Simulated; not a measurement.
# Fe2P2Tm, PBE: a self-consistent calculation at fixed positions

Program: an electronic-structure code (development build), plane waves with its own PAW datasets. The cell is a known structure type with other elements put in, then strained and with its atoms displaced. It was generated, and needn't be a real material.

## Input

Lengths are in Å, energies in eV and positions fractional. Keys for the starting density, mixing and convergence are left out.

```yaml
crystal:
  lattice:
    - [0.016001, 3.880034, -0.002709]
    - [3.751997, 0.016001, 0.004735]
    - [1.878233, 1.951317, -4.736957]
  atoms:
    - { symbol: Fe, position: [0.71091, 0.222664, 0.502357] }
    - { symbol: Fe, position: [0.251735, 0.725159, 0.487244] }
    - { symbol: P, position: [0.377652, 0.409886, 0.226623] }
    - { symbol: P, position: [0.588629, 0.649211, 0.737497] }
    - { symbol: Tm, position: [0.026046, 0.030242, 0.98588] }
kpoints:
  mp_grid: { grid: [5, 5, 4], shift: [0.0, 0.5, 0.0] }
magnetization:
  spin_polarized: false
scf:
  occupations: { method: fermi_dirac }
  lower_state_search: "off"
hamiltonian:
  pseudopotentials: { kind: paw }
  xc: pbe
basis:
  ecutwfc: 420
```

## Result

- Free energy: -23387.7396 eV per cell, -4677.5479 eV per atom (its zero depends on the PAW datasets)
- Energy extrapolated to zero smearing: -23387.5339 eV per cell
- Valence electrons: 65
- k-points at the start of the run: 51
- Spin: not polarised

Electrons near each atom are the smooth valence density's integral over a sphere (radii in Å: Fe 1.40, P 1.39, Tm 1.40). The spheres may overlap, only waves up to 11 Å⁻¹ are summed, and the values aren't ionic charges.

| Atom | Electrons |
|---|---|
| Fe 1 | 16.46 |
| Fe 2 | 16.45 |
| P 3 | 5.22 |
| P 4 | 5.44 |
| Tm 5 | 21.08 |

Long-wave Fourier components of the smooth valence density, as its integral over the cell times exp(-iG·r), in electrons:

| h k l | d, Å | Re | Im |
|---|---|---|---|
| 0 0 1 | 4.738 | -8.29 | 0.84 |
| 1 0 1 | 3.592 | 16.3 | -1.71 |
| 1 0 0 | 3.589 | 10.0 | -3.65 |
| 0 1 0 | 3.491 | 13.7 | -2.57 |
| 0 1 1 | 3.485 | 14.7 | -1.30 |
| 1 1 1 | 2.708 | -3.43 | -10.5 |
| 1 -1 0 | 2.686 | -4.02 | 2.22 |
| 1 0 2 | 2.451 | 14.6 | 0.58 |
| 1 0 -1 | 2.448 | 18.1 | -3.15 |
| 0 1 -1 | 2.419 | 13.2 | -4.32 |
| 0 1 2 | 2.413 | 13.2 | -0.55 |
| 0 0 2 | 2.369 | 30.7 | 3.19 |
| 1 1 0 | 2.352 | 31.2 | 0.75 |
| 1 1 2 | 2.351 | 31.2 | 4.25 |

This state isn't known to be the ground state.
